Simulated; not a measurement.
# Zn2Al4Se8, a composed functional: a self-consistent calculation at fixed positions

Program: an electronic-structure code (development build), plane waves with its own PAW datasets. The cell is disordered. It was generated, and needn't be a real material.

## Input

Lengths are in Å, energies in eV and positions fractional. Keys for the starting density, mixing and convergence are left out.

```yaml
crystal:
  lattice:
    - [7.693666, -1.618374, 1.186377]
    - [-0.579856, 8.080817, 0.785613]
    - [-0.545671, -0.113687, 5.709242]
  atoms:
    - { symbol: Zn, position: [0.606957, 0.889223, 0.97731] }
    - { symbol: Zn, position: [0.993898, 0.59923, 0.369686] }
    - { symbol: Al, position: [0.234833, 0.375319, 0.618804] }
    - { symbol: Al, position: [0.120044, 0.320643, 0.137031] }
    - { symbol: Se, position: [0.888989, 0.951858, 0.585543] }
    - { symbol: Se, position: [0.388941, 0.738463, 0.424818] }
    - { symbol: Se, position: [0.20418, 0.680481, 0.904] }
    - { symbol: Se, position: [0.297907, 0.071073, 0.35322] }
    - { symbol: Se, position: [0.736349, 0.184166, 0.264771] }
    - { symbol: Se, position: [0.651501, 0.57989, 0.633741] }
    - { symbol: Se, position: [0.524981, 0.47739, 0.172604] }
    - { symbol: Se, position: [0.987622, 0.944766, 0.078252] }
    - { symbol: Al, position: [0.463682, 0.191138, 0.866765] }
    - { symbol: Al, position: [0.847985, 0.292947, 0.728842] }
kpoints:
  mp_grid: { grid: [3, 3, 3], shift: [0.5, 0.5, 0.0] }
magnetization:
  spin_polarized: false
scf:
  occupations: { method: fermi_dirac }
  lower_state_search: "off"
hamiltonian:
  pseudopotentials: { kind: paw }
  xc:
    exchange: { pbe: { weight: 1.0, kappa: 0.693, mu: 0.277 } }
    correlation: pbe
basis:
  ecutwfc: 420
```

## Result

- Free energy: -52816.2848 eV per cell, -3772.5918 eV per atom (its zero depends on the PAW datasets)
- Energy extrapolated to zero smearing: -52816.1274 eV per cell
- Valence electrons: 164
- k-points at the start of the run: 14
- Spin: not polarised

Electrons near each atom are the smooth valence density's integral over a sphere (radii in Å: Zn 1.40, Al 1.40, Se 1.40). The spheres may overlap, only waves up to 11 Å⁻¹ are summed, and the values aren't ionic charges.

| Atom | Electrons |
|---|---|
| Zn 1 | 10.78 |
| Zn 2 | 10.81 |
| Al 3 | 1.69 |
| Al 4 | 1.66 |
| Se 5 | 14.66 |
| Se 6 | 14.67 |
| Se 7 | 14.69 |
| Se 8 | 14.71 |
| Se 9 | 14.73 |
| Se 10 | 14.65 |
| Se 11 | 14.68 |
| Se 12 | 14.67 |
| Al 13 | 1.62 |
| Al 14 | 1.65 |

Long-wave Fourier components of the smooth valence density, as its integral over the cell times exp(-iG·r), in electrons:

| h k l | d, Å | Re | Im |
|---|---|---|---|
| 0 1 0 | 7.826 | 9.62 | 28.6 |
| 1 0 0 | 7.657 | -6.57 | 6.83 |
| 1 -1 0 | 6.375 | 8.71 | 1.48 |
| 0 0 1 | 5.696 | -9.19 | -28.4 |
| 1 1 0 | 4.870 | 35.9 | 5.07 |
| 0 1 1 | 4.847 | -14.5 | -7.63 |
| 1 0 1 | 4.768 | -3.44 | 3.40 |
| 0 1 -1 | 4.396 | 22.3 | 6.98 |
| 1 0 -1 | 4.395 | 6.36 | -9.77 |
| 1 -1 -1 | 4.274 | 8.75 | -2.17 |
| 1 -1 1 | 4.221 | -12.7 | 16.2 |
| 1 1 1 | 3.938 | 8.09 | 9.85 |
| 1 -2 0 | 3.928 | 20.9 | 11.7 |
| 0 2 0 | 3.913 | 20.0 | -20.3 |

This state isn't known to be the ground state.
